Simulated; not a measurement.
# O3PbTi, ωPBEh: a self-consistent calculation at fixed positions

Program: an electronic-structure code (development build), plane waves with its own PAW datasets. The cell matches entry 1521255 of the Crystallography Open Database, at 1.000 times its volume per atom.

## Input

Lengths are in Å, energies in eV and positions fractional. Keys for the starting density, mixing and convergence are left out.

```yaml
crystal:
  lattice:
    - [3.9039, 0.0, 0.0]
    - [0.0, 3.9039, 0.0]
    - [0.0, 0.0, 4.1348]
  atoms:
    - { symbol: O, position: [0.5, 0.0, 0.613] }
    - { symbol: O, position: [0.0, 0.5, 0.613] }
    - { symbol: O, position: [0.5, 0.5, 0.1339] }
    - { symbol: Pb, position: [0.0, 0.0, 0.0] }
    - { symbol: Ti, position: [0.5, 0.5, 0.5281] }
kpoints:
  mp_grid: { grid: [3, 3, 3], shift: [0, 0, 0] }
magnetization:
  spin_polarized: false
scf:
  occupations: { method: fermi_dirac }
hamiltonian:
  pseudopotentials: { kind: paw }
  xc: wpbeh
basis:
  ecutwfc: 420
```

## Result

The hybrid ran on the mesh above. Its free energy and density were then corrected to a 5×5×4 mesh, by adding the change that a PBE run showed between the two meshes.

- Free energy: -16104.3275 eV per cell, -3220.8655 eV per atom (its zero depends on the PAW datasets)
- Valence electrons: 44
- k-points at the start of the run: 6
- Spin: not polarised

Electrons near each atom are the smooth valence density's integral over a sphere (radii in Å: O 0.95, Pb 1.40, Ti 1.40). The spheres may overlap, only waves up to 11 Å⁻¹ are summed, and the values aren't ionic charges.

| Atom | Electrons |
|---|---|
| O 1 | 5.75 |
| O 2 | 5.75 |
| O 3 | 5.84 |
| Pb 4 | 11.80 |
| Ti 5 | 12.46 |

Long-wave Fourier components of the smooth valence density, as its integral over the cell times exp(-iG·r), in electrons:

| h k l | d, Å | Re | Im |
|---|---|---|---|
| 0 0 1 | 4.135 | -3.50 | 4.42 |
| 0 1 0 | 3.904 | -4.31 | 0.00 |
| 1 0 0 | 3.904 | -4.31 | 0.00 |
| 0 1 1 | 2.839 | 10.9 | 2.04 |
| 0 1 -1 | 2.839 | 10.9 | -2.04 |
| 1 0 1 | 2.839 | 10.9 | 2.04 |
| 1 0 -1 | 2.839 | 10.9 | -2.04 |
| 1 1 0 | 2.760 | 9.17 | 0.00 |
| 1 -1 0 | 2.760 | 9.17 | 0.00 |
| 1 1 1 | 2.296 | 7.77 | -6.52 |
| 1 1 -1 | 2.296 | 7.77 | 6.52 |
| 1 -1 1 | 2.296 | 7.77 | -6.52 |
| 1 -1 -1 | 2.296 | 7.77 | 6.52 |
| 0 0 2 | 2.067 | 9.73 | -11.2 |

This state isn't known to be the ground state.
